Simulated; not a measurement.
# Os2Ge4, r2SCAN: a self-consistent calculation at fixed positions

Program: an electronic-structure code (development build), plane waves with its own PAW datasets. The cell is a known structure type with other elements put in, at an estimated volume. It was generated, and needn't be a real material.

## Input

Lengths are in Å, energies in eV and positions fractional. Keys for the starting density, mixing and convergence are left out.

```yaml
crystal:
  lattice:
    - [0.0, 4.777579, 0.0]
    - [0.0, -2.38879, 4.408173]
    - [4.153672, 2.38879, 0.0]
  atoms:
    - { symbol: Os, position: [0.0, 0.0, 0.0] }
    - { symbol: Os, position: [0.25, 0.5, 0.5] }
    - { symbol: Ge, position: [0.67, 0.0, 0.66] }
    - { symbol: Ge, position: [0.33, 0.0, 0.34] }
    - { symbol: Ge, position: [0.58, 0.5, 0.84] }
    - { symbol: Ge, position: [0.92, 0.5, 0.16] }
kpoints:
  mp_grid: { grid: [5, 4, 4], shift: [0.0, 0.5, 0.0] }
magnetization:
  spin_polarized: false
scf:
  occupations: { method: fermi_dirac }
  lower_state_search: "off"
hamiltonian:
  pseudopotentials: { kind: paw }
  xc: r2scan
basis:
  ecutwfc: 500
```

## Result

- Free energy: -40003.1201 eV per cell, -6667.1867 eV per atom (its zero depends on the PAW datasets)
- Energy extrapolated to zero smearing: -40003.0335 eV per cell
- Valence electrons: 88
- k-points at the start of the run: 40
- Spin: not polarised

Electrons near each atom are the smooth valence density's integral over a sphere (radii in Å: Os 1.40, Ge 1.40). The spheres may overlap, only waves up to 11 Å⁻¹ are summed, and the values aren't ionic charges.

| Atom | Electrons |
|---|---|
| Os 1 | 15.03 |
| Os 2 | 15.03 |
| Ge 3 | 13.34 |
| Ge 4 | 13.34 |
| Ge 5 | 13.34 |
| Ge 6 | 13.34 |

Long-wave Fourier components of the smooth valence density, as its integral over the cell times exp(-iG·r), in electrons:

| h k l | d, Å | Re | Im |
|---|---|---|---|
| 1 0 0 | 3.748 | 0.66 | -0.66 |
| 1 0 1 | 3.748 | 0.66 | 0.66 |
| 1 -1 0 | 3.748 | 0.66 | 0.66 |
| 1 -1 1 | 3.748 | 0.66 | -0.66 |
| 0 1 1 | 3.023 | -2.34 | 0.00 |
| 0 1 -1 | 3.023 | -2.34 | 0.00 |
| 1 1 0 | 2.397 | -1.15 | -1.15 |
| 1 -2 0 | 2.397 | -1.16 | 1.16 |
| 1 -2 1 | 2.397 | -1.16 | -1.16 |
| 1 1 1 | 2.397 | -1.16 | 1.16 |
| 1 0 -1 | 2.312 | 22.9 | 22.9 |
| 1 0 2 | 2.312 | 22.9 | -22.9 |
| 1 -1 2 | 2.312 | 22.9 | 22.9 |
| 1 -1 -1 | 2.312 | 22.9 | -22.9 |

This state isn't known to be the ground state.
